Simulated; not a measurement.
# K2ScF6Na, PBE: a self-consistent calculation at fixed positions

Program: an electronic-structure code (development build), plane waves with its own PAW datasets. The cell is strained, with displaced atoms. It was generated, and needn't be a real material.

## Input

Lengths are in Å, energies in eV and positions fractional. Keys for the starting density, mixing and convergence are left out.

```yaml
crystal:
  lattice:
    - [-0.019477, 4.259231, 4.277448]
    - [4.266475, -0.024469, 4.28244]
    - [4.25487, 4.252619, -0.012865]
  atoms:
    - { symbol: K, position: [0.260976, 0.240305, 0.251018] }
    - { symbol: K, position: [0.762865, 0.732799, 0.754301] }
    - { symbol: Sc, position: [0.004132, 0.998093, 0.009761] }
    - { symbol: F, position: [0.769492, 0.234751, 0.235208] }
    - { symbol: F, position: [0.229952, 0.757631, 0.241428] }
    - { symbol: F, position: [0.230892, 0.753642, 0.767218] }
    - { symbol: F, position: [0.772934, 0.223386, 0.769553] }
    - { symbol: F, position: [0.243183, 0.233042, 0.759803] }
    - { symbol: F, position: [0.760973, 0.770441, 0.229192] }
    - { symbol: Na, position: [0.497241, 0.508899, 0.492859] }
kpoints:
  mp_grid: { grid: [4, 4, 4], shift: [0.5, 0.0, 0.5] }
magnetization:
  spin_polarized: false
scf:
  occupations: { method: fermi_dirac }
  lower_state_search: "off"
hamiltonian:
  pseudopotentials: { kind: paw }
  xc: pbe
basis:
  ecutwfc: 420
```

## Result

- Free energy: -11564.3390 eV per cell, -1156.4339 eV per atom (its zero depends on the PAW datasets)
- Energy extrapolated to zero smearing: -11564.3390 eV per cell
- Valence electrons: 80
- k-points at the start of the run: 32
- Spin: not polarised

Electrons near each atom are the smooth valence density's integral over a sphere (radii in Å: K 1.40, Sc 1.40, F 0.96, Na 1.40). The spheres may overlap, only waves up to 11 Å⁻¹ are summed, and the values aren't ionic charges.

| Atom | Electrons |
|---|---|
| K 1 | 7.79 |
| K 2 | 7.79 |
| Sc 3 | 10.30 |
| F 4 | 6.73 |
| F 5 | 6.74 |
| F 6 | 6.71 |
| F 7 | 6.72 |
| F 8 | 6.72 |
| F 9 | 6.72 |
| Na 10 | 8.49 |

Long-wave Fourier components of the smooth valence density, as its integral over the cell times exp(-iG·r), in electrons:

| h k l | d, Å | Re | Im |
|---|---|---|---|
| 0 1 0 | 4.952 | 4.04 | 0.60 |
| 1 0 0 | 4.944 | 4.80 | -0.38 |
| 0 0 1 | 4.934 | 4.49 | -0.81 |
| 1 1 1 | 4.914 | 3.72 | -0.57 |
| 1 1 0 | 4.286 | 15.3 | 0.88 |
| 0 1 1 | 4.270 | 15.3 | -1.09 |
| 1 0 1 | 4.268 | 15.5 | 1.67 |
| 0 1 -1 | 3.031 | 12.5 | 0.78 |
| 1 -1 0 | 3.030 | 12.4 | -0.23 |
| 1 0 -1 | 3.028 | 12.4 | 0.19 |
| 1 2 1 | 3.022 | 12.2 | 0.19 |
| 2 1 1 | 3.018 | 12.4 | -1.07 |
| 1 1 2 | 3.008 | 12.2 | -0.28 |
| 1 2 0 | 2.586 | -2.47 | 0.81 |

This state isn't known to be the ground state.
